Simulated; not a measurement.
# Bi2IO4Lu, a composed functional: a self-consistent calculation at fixed positions

Program: an electronic-structure code (development build), plane waves with its own PAW datasets. The cell is strained, with displaced atoms. It was generated, and needn't be a real material.

## Input

Lengths are in Å, energies in eV and positions fractional. Keys for the starting density, mixing and convergence are left out.

```yaml
crystal:
  lattice:
    - [3.84597, -0.028408, 0.000298]
    - [-0.028408, 3.70051, -0.014735]
    - [0.000735, -0.036327, 9.58878]
  atoms:
    - { symbol: Bi, position: [0.456823, 0.473644, 0.754394] }
    - { symbol: Bi, position: [0.516382, 0.455694, 0.256115] }
    - { symbol: I, position: [0.012166, 0.007809, 0.498252] }
    - { symbol: O, position: [0.510839, 0.031866, 0.86] }
    - { symbol: O, position: [0.975056, 0.502637, 0.843005] }
    - { symbol: O, position: [0.50531, 0.989303, 0.136012] }
    - { symbol: O, position: [0.034274, 0.515321, 0.126844] }
    - { symbol: Lu, position: [0.045988, 0.022882, 0.013891] }
kpoints:
  mp_grid: { grid: [5, 5, 2], shift: [0.0, 0.0, 0.0] }
magnetization:
  spin_polarized: false
scf:
  occupations: { method: gaussian, width: 0.159 }
  lower_state_search: "off"
hamiltonian:
  pseudopotentials: { kind: paw }
  xc: { exchange: r2scan, correlation: pbe }
basis:
  ecutwfc: 500
```

## Result

- Free energy: -49367.1108 eV per cell, -6170.8888 eV per atom (its zero depends on the PAW datasets)
- Energy extrapolated to zero smearing: -49367.1108 eV per cell
- Valence electrons: 96
- k-points at the start of the run: 26
- Spin: not polarised

Electrons near each atom are the smooth valence density's integral over a sphere (radii in Å: Bi 1.40, I 1.40, O 0.95, Lu 1.40). The spheres may overlap, only waves up to 11 Å⁻¹ are summed, and the values aren't ionic charges.

| Atom | Electrons |
|---|---|
| Bi 1 | 13.12 |
| Bi 2 | 12.76 |
| I 3 | 15.16 |
| O 4 | 5.86 |
| O 5 | 5.83 |
| O 6 | 5.85 |
| O 7 | 5.83 |
| Lu 8 | 23.13 |

Long-wave Fourier components of the smooth valence density, as its integral over the cell times exp(-iG·r), in electrons:

| h k l | d, Å | Re | Im |
|---|---|---|---|
| 0 0 1 | 9.589 | 22.4 | -1.37 |
| 0 0 2 | 4.794 | 8.06 | -2.32 |
| 1 0 0 | 3.846 | 11.6 | -7.83 |
| 0 1 0 | 3.700 | 12.3 | -7.51 |
| 1 0 1 | 3.569 | 7.73 | -5.44 |
| 1 0 -1 | 3.569 | 5.00 | -3.65 |
| 0 1 -1 | 3.461 | 7.32 | 0.51 |
| 0 1 1 | 3.443 | 7.41 | -4.68 |
| 0 0 3 | 3.196 | -9.29 | -7.77 |
| 1 0 2 | 3.000 | 38.7 | -8.50 |
| 1 0 -2 | 3.000 | 44.0 | -0.83 |
| 0 1 -2 | 2.940 | 40.6 | 3.84 |
| 0 1 2 | 2.918 | 43.1 | -2.90 |
| 1 -1 0 | 2.687 | 21.6 | -4.77 |

This state isn't known to be the ground state.
